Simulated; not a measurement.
# PrN, r2SCAN: a self-consistent calculation at fixed positions

Program: an electronic-structure code (development build), plane waves with its own PAW datasets. The cell is a known structure type with other elements put in, then strained and with its atoms displaced. It was generated, and needn't be a real material.

## Input

Lengths are in Å, energies in eV and positions fractional. Keys for the starting density, mixing and convergence are left out.

```yaml
crystal:
  lattice:
    - [0.003019, 2.451884, 2.445052]
    - [2.525939, -0.028524, 2.476595]
    - [2.525546, 2.483035, -0.028132]
  atoms:
    - { symbol: Pr, position: [0.928287, 0.011897, 0.982309] }
    - { symbol: "N", position: [0.446695, 0.462376, 0.575775] }
kpoints:
  mp_grid: { grid: [6, 6, 6], shift: [0.5, 0.0, 0.5] }
magnetization:
  spin_polarized: false
scf:
  occupations: { method: methfessel_paxton, width: 0.0691 }
  lower_state_search: standard
hamiltonian:
  pseudopotentials: { kind: paw }
  xc: r2scan
basis:
  ecutwfc: 500
```

## Result

- Free energy: -7335.5214 eV per cell, -3667.7607 eV per atom (its zero depends on the PAW datasets)
- Energy extrapolated to zero smearing: -7335.5222 eV per cell
- Valence electrons: 18
- k-points at the start of the run: 108
- Spin: not polarised

Electrons near each atom are the smooth valence density's integral over a sphere (radii in Å: Pr 1.40, N 1.02). The spheres may overlap, only waves up to 11 Å⁻¹ are summed, and the values aren't ionic charges.

| Atom | Electrons |
|---|---|
| Pr 1 | 10.63 |
| N 2 | 4.90 |

Long-wave Fourier components of the smooth valence density, as the integral over the cell of the density times exp(-iG·r), in electrons:

| h k l | d, Å | Re | Im |
|---|---|---|---|
| 0 1 0 | 2.903 | 1.97 | -1.21 |
| 0 0 1 | 2.902 | 2.25 | 2.18 |
| 1 1 1 | 2.858 | 1.23 | 2.12 |
| 1 0 0 | 2.853 | 1.48 | 1.16 |
| 0 1 1 | 2.524 | 7.04 | -0.56 |
| 1 0 1 | 2.481 | 6.27 | 1.70 |
| 1 1 0 | 2.474 | 6.15 | 3.04 |
| 0 1 -1 | 1.774 | 2.64 | 0.78 |
| 1 1 2 | 1.770 | 2.67 | 0.22 |
| 1 -1 0 | 1.768 | 2.82 | 0.87 |
| 1 2 1 | 1.768 | 2.83 | 1.10 |
| 1 0 -1 | 1.766 | 2.44 | 1.63 |
| 2 1 1 | 1.731 | 2.13 | 1.67 |
| 0 2 1 | 1.520 | -0.49 | 0.00 |

This state isn't known to be the ground state. Spin polarisation was switched off, and a magnetic state may lie much lower.
